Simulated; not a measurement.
# Ni4Cu4P8, a composed functional: a self-consistent calculation at fixed positions

Program: an electronic-structure code (development build), plane waves with its own PAW datasets. The cell is a known structure type with other elements put in, at an estimated volume. It was generated, and needn't be a real material.

## Input

Lengths are in Å, energies in eV and positions fractional. Keys for the starting density, mixing and convergence are left out.

```yaml
crystal:
  lattice:
    - [5.34398614, 0.0, 0.0]
    - [0.0, 3.3040934, 0.0]
    - [0.0, 0.0, 12.00250445]
  atoms:
    - { symbol: Ni, position: [0.02032, 0.25, 0.41459] }
    - { symbol: Ni, position: [0.47968, 0.75, 0.91459] }
    - { symbol: Ni, position: [0.52032, 0.25, 0.08541] }
    - { symbol: Ni, position: [0.97968, 0.75, 0.58541] }
    - { symbol: Cu, position: [0.0151, 0.25, 0.17038] }
    - { symbol: Cu, position: [0.4849, 0.75, 0.67038] }
    - { symbol: Cu, position: [0.5151, 0.25, 0.32962] }
    - { symbol: Cu, position: [0.9849, 0.75, 0.82962] }
    - { symbol: P, position: [0.19015, 0.25, 0.96408] }
    - { symbol: P, position: [0.30985, 0.75, 0.46408] }
    - { symbol: P, position: [0.69015, 0.25, 0.53592] }
    - { symbol: P, position: [0.80985, 0.75, 0.03592] }
    - { symbol: P, position: [0.13828, 0.25, 0.69096] }
    - { symbol: P, position: [0.36172, 0.75, 0.19096] }
    - { symbol: P, position: [0.63828, 0.25, 0.80904] }
    - { symbol: P, position: [0.86172, 0.75, 0.30904] }
kpoints:
  mp_grid: { grid: [4, 5, 2], shift: [0.5, 0.0, 0.5] }
magnetization:
  spin_polarized: false
scf:
  occupations: { method: fermi_dirac }
  lower_state_search: "off"
hamiltonian:
  pseudopotentials: { kind: paw }
  xc: { exchange: pbe, correlation: none }
basis:
  ecutwfc: 420
```

## Result

- Free energy: -55473.8320 eV per cell, -3467.1145 eV per atom (its zero depends on the PAW datasets)
- Energy extrapolated to zero smearing: -55473.7085 eV per cell
- Valence electrons: 188
- k-points at the start of the run: 6
- Spin: not polarised

Electrons near each atom are the smooth valence density's integral over a sphere (radii in Å: Ni 1.38, Cu 1.40, P 1.39). The spheres may overlap, only waves up to 11 Å⁻¹ are summed, and the values aren't ionic charges.

| Atom | Electrons |
|---|---|
| Ni 1 | 18.17 |
| Ni 2 | 18.17 |
| Ni 3 | 18.17 |
| Ni 4 | 18.17 |
| Cu 5 | 18.66 |
| Cu 6 | 18.66 |
| Cu 7 | 18.66 |
| Cu 8 | 18.66 |
| P 9 | 4.69 |
| P 10 | 4.69 |
| P 11 | 4.69 |
| P 12 | 4.69 |
| P 13 | 4.73 |
| P 14 | 4.73 |
| P 15 | 4.73 |
| P 16 | 4.73 |

Long-wave Fourier components of the smooth valence density, as its integral over the cell times exp(-iG·r), in electrons:

| h k l | d, Å | Re | Im |
|---|---|---|---|
| 0 0 2 | 6.001 | -3.78 | 0.00 |
| 1 0 1 | 4.882 | -20.5 | 0.00 |
| 1 0 -1 | 4.882 | -20.5 | 0.00 |
| 1 0 2 | 3.991 | 0.45 | 0.00 |
| 1 0 -2 | 3.991 | -0.45 | 0.00 |
| 1 0 3 | 3.203 | -50.2 | 0.00 |
| 1 0 -3 | 3.203 | -50.2 | 0.00 |
| 0 1 1 | 3.186 | -71.7 | 0.00 |
| 0 1 -1 | 3.186 | 71.7 | 0.00 |
| 0 0 4 | 3.001 | -48.9 | 0.00 |
| 1 1 1 | 2.736 | -0.39 | 0.00 |
| 1 1 -1 | 2.736 | -0.39 | 0.00 |
| 1 -1 1 | 2.736 | 0.39 | 0.00 |
| 1 -1 -1 | 2.736 | 0.39 | 0.00 |

This state isn't known to be the ground state.
